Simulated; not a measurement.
# S4Pb4Mn2, PBE: a self-consistent calculation at fixed positions

Program: an electronic-structure code (development build), plane waves with its own PAW datasets. The cell is a known structure type with other elements put in, at an estimated volume. It was generated, and needn't be a real material.

## Input

Lengths are in Å, energies in eV and positions fractional. Keys for the starting density, mixing and convergence are left out.

```yaml
crystal:
  lattice:
    - [0.0, 0.0, 5.843595]
    - [6.608507, 0.0, 0.0]
    - [3.304253, 6.098875, -2.921797]
  atoms:
    - { symbol: S, position: [0.8996, 0.2877, 0.7992] }
    - { symbol: S, position: [0.1004, 0.7123, 0.2008] }
    - { symbol: S, position: [0.6004, 0.0869, 0.2008] }
    - { symbol: S, position: [0.3996, 0.9131, 0.7992] }
    - { symbol: Pb, position: [0.14885, 0.19605, 0.2977] }
    - { symbol: Pb, position: [0.85115, 0.80395, 0.7023] }
    - { symbol: Pb, position: [0.35115, 0.49375, 0.7023] }
    - { symbol: Pb, position: [0.64885, 0.50625, 0.2977] }
    - { symbol: Mn, position: [0.25, 0.0, 0.0] }
    - { symbol: Mn, position: [0.75, 0.0, 0.0] }
kpoints:
  mp_grid: { grid: [4, 3, 3], shift: [0.5, 0.0, 0.5] }
magnetization:
  spin_polarized: false
scf:
  occupations: { method: fermi_dirac }
  lower_state_search: "off"
hamiltonian:
  pseudopotentials: { kind: paw }
  xc: pbe
basis:
  ecutwfc: 420
```

## Result

- Free energy: -59032.9634 eV per cell, -5903.2963 eV per atom (its zero depends on the PAW datasets)
- Energy extrapolated to zero smearing: -59032.8041 eV per cell
- Valence electrons: 110
- k-points at the start of the run: 12
- Spin: not polarised

Electrons near each atom are the smooth valence density's integral over a sphere (radii in Å: S 1.32, Pb 1.40, Mn 1.40). The spheres may overlap, only waves up to 11 Å⁻¹ are summed, and the values aren't ionic charges.

| Atom | Electrons |
|---|---|
| S 1 | 5.37 |
| S 2 | 5.37 |
| S 3 | 5.37 |
| S 4 | 5.37 |
| Pb 5 | 11.87 |
| Pb 6 | 11.87 |
| Pb 7 | 11.87 |
| Pb 8 | 11.87 |
| Mn 9 | 14.86 |
| Mn 10 | 14.86 |

Long-wave Fourier components of the smooth valence density, as its integral over the cell times exp(-iG·r), in electrons:

| h k l | d, Å | Re | Im |
|---|---|---|---|
| 0 0 1 | 6.099 | 19.3 | 0.00 |
| 0 1 1 | 5.811 | 17.5 | 0.00 |
| 0 1 0 | 5.811 | 17.5 | 0.00 |
| 1 -1 -2 | 3.556 | -15.7 | 0.00 |
| 1 1 1 | 3.556 | -15.7 | 0.00 |
| 1 1 -1 | 3.556 | 15.7 | 0.00 |
| 1 -1 0 | 3.556 | 15.7 | 0.00 |
| 0 1 2 | 3.463 | 39.0 | 0.00 |
| 0 1 -1 | 3.463 | 39.0 | 0.00 |
| 0 2 1 | 3.304 | 1.43 | 0.00 |
| 0 0 2 | 3.049 | -12.9 | 0.00 |
| 2 0 -1 | 2.922 | 18.2 | 0.00 |
| 0 2 2 | 2.905 | 21.3 | 0.00 |
| 0 2 0 | 2.905 | 21.3 | 0.00 |

This state isn't known to be the ground state.
